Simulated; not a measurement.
# PtO6, r2SCAN: a self-consistent calculation at fixed positions

Program: an electronic-structure code (development build), plane waves with its own PAW datasets. The system is an isolated atom, molecule or cluster in a periodic box.

## Input

Lengths are in Å, energies in eV and positions fractional. Keys for the starting density, mixing and convergence are left out.

```yaml
crystal:
  lattice:
    - [12.212722, 0.0, 0.0]
    - [0.0, 12.212722, 0.0]
    - [0.0, 0.0, 12.212722]
  atoms:
    - { symbol: Pt, position: [0.5, 0.5, 0.5] }
    - { symbol: O, position: [0.651032961, 0.5, 0.5] }
    - { symbol: O, position: [0.5, 0.651032961, 0.5] }
    - { symbol: O, position: [0.348967039, 0.5, 0.5] }
    - { symbol: O, position: [0.5, 0.348967039, 0.5] }
    - { symbol: O, position: [0.5, 0.5, 0.651032961] }
    - { symbol: O, position: [0.5, 0.5, 0.348967039] }
  symmetry: { detect: false, time_reversal: true }
kpoints:
  mp_grid: { grid: [1, 1, 1], shift: [0.0, 0.0, 0.0] }
magnetization:
  spin_polarized: false
scf:
  occupations: { method: fermi_dirac }
  lower_state_search: "off"
hamiltonian:
  pseudopotentials: { kind: paw }
  xc: r2scan
basis:
  ecutwfc: 500
```

## Result

- Free energy: -15922.5326 eV per cell, -2274.6475 eV per atom (its zero depends on the PAW datasets)
- Energy extrapolated to zero smearing: -15922.3235 eV per cell
- Valence electrons: 54
- k-points at the start of the run: 1
- Spin: not polarised

Electrons near each atom are the smooth valence density's integral over a sphere (radii in Å: Pt 1.40, O 0.95). The spheres may overlap, only waves up to 11 Å⁻¹ are summed, and the values aren't ionic charges.

| Atom | Electrons |
|---|---|
| Pt 1 | 18.64 |
| O 2 | 5.45 |
| O 3 | 5.45 |
| O 4 | 5.45 |
| O 5 | 5.45 |
| O 6 | 5.45 |
| O 7 | 5.45 |

Long-wave Fourier components of the smooth valence density, as its integral over the cell times exp(-iG·r), in electrons:

| h k l | d, Å | Re | Im |
|---|---|---|---|
| 0 0 1 | 12.213 | -47.6 | 0.00 |
| 0 1 0 | 12.213 | -47.6 | 0.00 |
| 1 0 0 | 12.213 | -47.6 | 0.00 |
| 0 1 1 | 8.636 | 41.4 | 0.00 |
| 0 1 -1 | 8.636 | 41.4 | 0.00 |
| 1 0 1 | 8.636 | 41.4 | 0.00 |
| 1 0 -1 | 8.636 | 41.4 | 0.00 |
| 1 1 0 | 8.636 | 41.4 | 0.00 |
| 1 -1 0 | 8.636 | 41.4 | 0.00 |
| 1 1 1 | 7.051 | -35.5 | 0.00 |
| 1 1 -1 | 7.051 | -35.5 | 0.00 |
| 1 -1 1 | 7.051 | -35.5 | 0.00 |
| 1 -1 -1 | 7.051 | -35.5 | 0.00 |
| 0 0 2 | 6.106 | 33.9 | 0.00 |

This state isn't known to be the ground state.
